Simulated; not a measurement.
# BaMo6S8, a composed functional: a self-consistent calculation at fixed positions

Program: an electronic-structure code (development build), plane waves with its own PAW datasets. The cell is a crystal's, with a point defect. It was generated, and needn't be a real material.

## Input

Lengths are in Å, energies in eV and positions fractional. Keys for the starting density, mixing and convergence are left out.

```yaml
crystal:
  lattice:
    - [6.755137, 0.017031, 0.038605]
    - [0.248075, 6.569633, -0.072442]
    - [0.181013, 0.068047, 6.786545]
  atoms:
    - { symbol: Ba, position: [0.009376, 0.005644, 0.002746] }
    - { symbol: Mo, position: [0.233096, 0.562293, 0.415612] }
    - { symbol: Mo, position: [0.753074, 0.435308, 0.579154] }
    - { symbol: Mo, position: [0.411326, 0.238648, 0.566438] }
    - { symbol: Mo, position: [0.586755, 0.768397, 0.432019] }
    - { symbol: Mo, position: [0.571694, 0.420921, 0.236809] }
    - { symbol: S, position: [0.441526, 0.579015, 0.756027] }
    - { symbol: S, position: [0.121052, 0.403611, 0.731027] }
    - { symbol: S, position: [0.869637, 0.604607, 0.260379] }
    - { symbol: Mo, position: [0.244948, 0.248117, 0.255391] }
    - { symbol: S, position: [0.747179, 0.757216, 0.753963] }
    - { symbol: S, position: [0.385909, 0.725716, 0.127306] }
    - { symbol: S, position: [0.601526, 0.275481, 0.881916] }
    - { symbol: S, position: [0.731302, 0.126544, 0.38461] }
    - { symbol: S, position: [0.259808, 0.879586, 0.619819] }
kpoints:
  mp_grid: { grid: [3, 3, 3], shift: [0.5, 0.5, 0.5] }
magnetization:
  spin_polarized: false
scf:
  occupations: { method: fermi_dirac }
  lower_state_search: "off"
hamiltonian:
  pseudopotentials: { kind: paw }
  xc: { exchange: r2scan, correlation: pbe }
total_charge: -2
basis:
  ecutwfc: 500
```

## Result

- Free energy: -42994.1086 eV per cell, -2866.2739 eV per atom (its zero depends on the PAW datasets)
- Energy extrapolated to zero smearing: -42993.9900 eV per cell
- Valence electrons: 144
- k-points at the start of the run: 14
- Spin: not polarised

Electrons near each atom are the smooth valence density's integral over a sphere (radii in Å: Ba 1.40, Mo 1.40, S 1.32). The spheres may overlap, only waves up to 11 Å⁻¹ are summed, and the values aren't ionic charges.

| Atom | Electrons |
|---|---|
| Ba 1 | 7.45 |
| Mo 2 | 13.11 |
| Mo 3 | 12.98 |
| Mo 4 | 13.06 |
| Mo 5 | 12.91 |
| Mo 6 | 13.15 |
| S 7 | 5.53 |
| S 8 | 5.55 |
| S 9 | 5.62 |
| Mo 10 | 13.10 |
| S 11 | 5.56 |
| S 12 | 5.58 |
| S 13 | 5.55 |
| S 14 | 5.66 |
| S 15 | 5.51 |

Long-wave Fourier components of the smooth valence density, as its integral over the cell times exp(-iG·r), in electrons:

| h k l | d, Å | Re | Im |
|---|---|---|---|
| 0 0 1 | 6.786 | -36.3 | -15.0 |
| 1 0 0 | 6.746 | -28.9 | -4.23 |
| 0 1 0 | 6.569 | -29.9 | -10.9 |
| 1 0 1 | 4.864 | 9.23 | 5.83 |
| 1 1 0 | 4.804 | 3.51 | 0.03 |
| 0 1 -1 | 4.723 | 18.3 | -5.58 |
| 0 1 1 | 4.717 | 13.3 | 6.45 |
| 1 0 -1 | 4.708 | 22.7 | -4.88 |
| 1 -1 0 | 4.615 | 18.0 | -5.73 |
| 1 1 1 | 3.962 | 14.7 | -0.53 |
| 1 1 -1 | 3.881 | 9.73 | -0.72 |
| 1 -1 1 | 3.858 | 11.5 | -9.41 |
| 1 -1 -1 | 3.776 | 0.56 | 8.06 |
| 0 0 2 | 3.393 | -4.31 | -0.23 |

This state isn't known to be the ground state.
